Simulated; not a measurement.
# Te6Ag4Ti2, a composed functional +U: a self-consistent calculation at fixed positions

Program: an electronic-structure code (development build), plane waves with its own PAW datasets. The cell is a known structure type with other elements put in, then strained and with its atoms displaced. It was generated, and needn't be a real material.

## Input

Lengths are in Å, energies in eV and positions fractional. Keys for the starting density, mixing and convergence are left out.

```yaml
crystal:
  lattice:
    - [0.004271, 4.16596, -0.040937]
    - [10.416634, -2.072367, 0.047145]
    - [0.749222, 0.073371, -7.448566]
  atoms:
    - { symbol: Te, position: [0.435705, 0.859513, 0.893068] }
    - { symbol: Te, position: [0.582213, 0.119207, 0.165763] }
    - { symbol: Te, position: [0.126975, 0.152059, 0.707762] }
    - { symbol: Te, position: [0.838776, 0.834226, 0.356652] }
    - { symbol: Ag, position: [0.959621, 0.866133, 0.67333] }
    - { symbol: Ag, position: [0.104125, 0.100741, 0.37011] }
    - { symbol: Ag, position: [0.261395, 0.555062, 0.962447] }
    - { symbol: Ag, position: [0.721802, 0.412556, 0.039719] }
    - { symbol: Ti, position: [0.378819, 0.710171, 0.558849] }
    - { symbol: Ti, position: [0.653822, 0.316676, 0.443144] }
    - { symbol: Te, position: [0.288371, 0.519524, 0.287956] }
    - { symbol: Te, position: [0.744837, 0.47624, 0.756395] }
kpoints:
  mp_grid: { grid: [5, 2, 3], shift: [0.0, 0.0, 0.0] }
magnetization:
  spin_polarized: false
scf:
  occupations: { method: gaussian, width: 0.0144 }
  lower_state_search: "off"
hamiltonian:
  pseudopotentials: { kind: paw }
  xc: { exchange: { pbe: 0.11, rpbe: 0.89 }, correlation: lda }
  hubbard:
    projectors: all-electron-ortho-atomic
    sites: [{ species: Ti, l: d, u_eff: 3.6 }]
basis:
  ecutwfc: 420
```

## Result

- Free energy: -77931.2329 eV per cell, -6494.2694 eV per atom (its zero depends on the PAW datasets)
- Energy extrapolated to zero smearing: -77931.2327 eV per cell
- Valence electrons: 196
- k-points at the start of the run: 16
- Spin: not polarised

Electrons near each atom are the smooth valence density's integral over a sphere (radii in Å: Te 1.40, Ag 1.40, Ti 1.40). The spheres may overlap, only waves up to 11 Å⁻¹ are summed, and the values aren't ionic charges.

| Atom | Electrons |
|---|---|
| Te 1 | 14.17 |
| Te 2 | 14.23 |
| Te 3 | 14.09 |
| Te 4 | 14.36 |
| Ag 5 | 18.38 |
| Ag 6 | 18.35 |
| Ag 7 | 18.38 |
| Ag 8 | 18.57 |
| Ti 9 | 10.66 |
| Ti 10 | 10.41 |
| Te 11 | 14.28 |
| Te 12 | 14.58 |

Eigenvalues of the Hubbard occupation matrices (for one spin):

- Ti 9 3d: 0.10 0.14 0.17 0.38 0.60
- Ti 10 3d: 0.06 0.11 0.14 0.47 0.51

Long-wave Fourier components of the smooth valence density, as its integral over the cell times exp(-iG·r), in electrons:

| h k l | d, Å | Re | Im |
|---|---|---|---|
| 0 1 0 | 10.369 | -6.11 | 1.80 |
| 0 0 1 | 7.449 | -3.12 | 2.26 |
| 0 1 1 | 6.351 | -49.9 | -4.82 |
| 0 1 -1 | 5.788 | -9.88 | -2.85 |
| 0 2 0 | 5.185 | 20.7 | 6.81 |
| 0 2 1 | 4.464 | 10.5 | -0.97 |
| 1 0 0 | 4.084 | 1.59 | -1.32 |
| 1 -1 0 | 4.084 | 10.6 | -3.82 |
| 0 2 -1 | 4.073 | 48.4 | 10.6 |
| 0 0 2 | 3.725 | -7.14 | 14.4 |
| 1 0 1 | 3.640 | -22.7 | 12.3 |
| 0 1 2 | 3.619 | -28.5 | 2.61 |
| 1 -1 -1 | 3.581 | -48.3 | 0.70 |
| 1 -1 1 | 3.581 | -29.6 | 6.57 |

This state isn't known to be the ground state.
